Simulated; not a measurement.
# Rb2Cl2O4, PBE: a self-consistent calculation at fixed positions

Program: an electronic-structure code (development build), plane waves with its own PAW datasets. The cell is a known structure type with other elements put in, then strained and with its atoms displaced. It was generated, and needn't be a real material.

## Input

Lengths are in Å, energies in eV and positions fractional. Keys for the starting density, mixing and convergence are left out.

```yaml
crystal:
  lattice:
    - [3.951965, 4.860516, 0.214998]
    - [4.067499, -4.956305, -0.297119]
    - [2.964586, -0.282926, -4.779295]
  atoms:
    - { symbol: Rb, position: [0.650872, 0.356174, 0.747996] }
    - { symbol: Rb, position: [0.348083, 0.644097, 0.259356] }
    - { symbol: Cl, position: [0.075919, 0.907768, 0.762195] }
    - { symbol: Cl, position: [0.91935, 0.075912, 0.252209] }
    - { symbol: O, position: [0.786917, 0.866949, 0.704106] }
    - { symbol: O, position: [0.126853, 0.210197, 0.789278] }
    - { symbol: O, position: [0.214243, 0.130387, 0.294443] }
    - { symbol: O, position: [0.876588, 0.788403, 0.197721] }
kpoints:
  mp_grid: { grid: [3, 4, 4], shift: [0.0, 0.5, 0.0] }
magnetization:
  spin_polarized: false
scf:
  occupations: { method: fermi_dirac }
  lower_state_search: "off"
hamiltonian:
  pseudopotentials: { kind: paw }
  xc: pbe
basis:
  ecutwfc: 420
```

## Result

- Free energy: -10951.6064 eV per cell, -1368.9508 eV per atom (its zero depends on the PAW datasets)
- Energy extrapolated to zero smearing: -10951.4816 eV per cell
- Valence electrons: 56
- k-points at the start of the run: 24
- Spin: not polarised

Electrons near each atom are the smooth valence density's integral over a sphere (radii in Å: Rb 1.40, Cl 1.28, O 0.95). The spheres may overlap, only waves up to 11 Å⁻¹ are summed, and the values aren't ionic charges.

| Atom | Electrons |
|---|---|
| Rb 1 | 7.45 |
| Rb 2 | 7.45 |
| Cl 3 | 6.13 |
| Cl 4 | 6.13 |
| O 5 | 5.42 |
| O 6 | 5.40 |
| O 7 | 5.41 |
| O 8 | 5.41 |

Long-wave Fourier components of the smooth valence density, as its integral over the cell times exp(-iG·r), in electrons:

| h k l | d, Å | Re | Im |
|---|---|---|---|
| 1 0 0 | 5.659 | 12.3 | 0.00 |
| 0 1 0 | 5.475 | 11.3 | 0.54 |
| 0 1 1 | 4.995 | 6.64 | 0.09 |
| 1 -1 0 | 4.888 | 20.6 | -0.46 |
| 0 0 1 | 4.729 | -0.09 | 0.11 |
| 1 0 1 | 4.616 | -6.06 | 0.31 |
| 1 1 1 | 3.921 | 0.53 | 0.16 |
| 1 -1 -1 | 3.590 | -7.02 | -0.76 |
| 1 1 0 | 3.384 | 6.75 | 0.50 |
| 1 -1 1 | 3.235 | 6.24 | -0.69 |
| 0 2 1 | 3.128 | -21.1 | -0.26 |
| 1 0 -1 | 3.087 | 7.70 | 0.17 |
| 2 0 1 | 2.993 | 20.6 | -0.04 |
| 2 -1 0 | 2.977 | 13.9 | -0.14 |

This state isn't known to be the ground state.
